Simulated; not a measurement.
# K4P4Na2In2, a composed functional: a self-consistent calculation at fixed positions

Program: an electronic-structure code (development build), plane waves with its own PAW datasets. The cell is strained, with displaced atoms. It was generated, and needn't be a real material.

## Input

Lengths are in Å, energies in eV and positions fractional. Keys for the starting density, mixing and convergence are left out.

```yaml
crystal:
  lattice:
    - [-0.06573, -0.000532, 6.729424]
    - [6.633223, 0.074313, -0.065945]
    - [3.432721, 7.442981, -3.398283]
  atoms:
    - { symbol: K, position: [0.812148, 0.415516, 0.63854] }
    - { symbol: K, position: [0.181799, 0.591117, 0.349144] }
    - { symbol: K, position: [0.66825, 0.063558, 0.344568] }
    - { symbol: K, position: [0.328739, 0.94035, 0.640287] }
    - { symbol: P, position: [0.595718, 0.61348, 0.194384] }
    - { symbol: P, position: [0.388719, 0.367844, 0.797366] }
    - { symbol: P, position: [0.893545, 0.814938, 0.796475] }
    - { symbol: P, position: [0.092017, 0.192431, 0.18861] }
    - { symbol: Na, position: [0.252753, 0.998777, 0.004543] }
    - { symbol: Na, position: [0.729951, 0.006819, 0.999741] }
    - { symbol: In, position: [0.763495, 0.498921, 0.997788] }
    - { symbol: In, position: [0.253466, 0.488173, 0.997516] }
kpoints:
  mp_grid: { grid: [3, 3, 3], shift: [0.5, 0.0, 0.0] }
magnetization:
  spin_polarized: false
scf:
  occupations: { method: fermi_dirac }
  lower_state_search: "off"
hamiltonian:
  pseudopotentials: { kind: paw }
  xc: { exchange: { pbe: 0.46, b88: 0.54 }, correlation: lyp }
basis:
  ecutwfc: 420
```

## Result

- Free energy: -23391.3515 eV per cell, -1949.2793 eV per atom (its zero depends on the PAW datasets)
- Energy extrapolated to zero smearing: -23391.3513 eV per cell
- Valence electrons: 100
- k-points at the start of the run: 14
- Spin: not polarised

Electrons near each atom are the smooth valence density's integral over a sphere (radii in Å: K 1.40, P 1.39, Na 1.40, In 1.40). The spheres may overlap, only waves up to 11 Å⁻¹ are summed, and the values aren't ionic charges.

| Atom | Electrons |
|---|---|
| K 1 | 7.84 |
| K 2 | 7.84 |
| K 3 | 7.85 |
| K 4 | 7.84 |
| P 5 | 4.41 |
| P 6 | 4.40 |
| P 7 | 4.41 |
| P 8 | 4.50 |
| Na 9 | 8.36 |
| Na 10 | 8.36 |
| In 11 | 11.54 |
| In 12 | 11.53 |

Long-wave Fourier components of the smooth valence density, as its integral over the cell times exp(-iG·r), in electrons:

| h k l | d, Å | Re | Im |
|---|---|---|---|
| 0 0 1 | 7.404 | 26.7 | -0.45 |
| 1 0 0 | 6.126 | -1.62 | -0.06 |
| 1 0 -1 | 6.125 | 0.68 | -0.19 |
| 0 1 1 | 6.103 | -7.31 | -1.75 |
| 0 1 0 | 6.002 | -7.56 | -1.50 |
| 1 -1 -1 | 4.770 | -1.13 | -0.18 |
| 1 1 0 | 4.677 | -2.30 | 0.06 |
| 1 -1 -2 | 4.040 | 7.35 | -0.74 |
| 0 1 2 | 4.003 | -5.27 | -1.76 |
| 1 1 1 | 3.983 | 5.88 | -0.37 |
| 1 -1 0 | 3.981 | -10.1 | -0.43 |
| 1 0 1 | 3.980 | -0.17 | -0.09 |
| 1 0 -2 | 3.980 | -0.20 | -0.33 |
| 1 1 -1 | 3.926 | -10.4 | 1.26 |

This state isn't known to be the ground state.
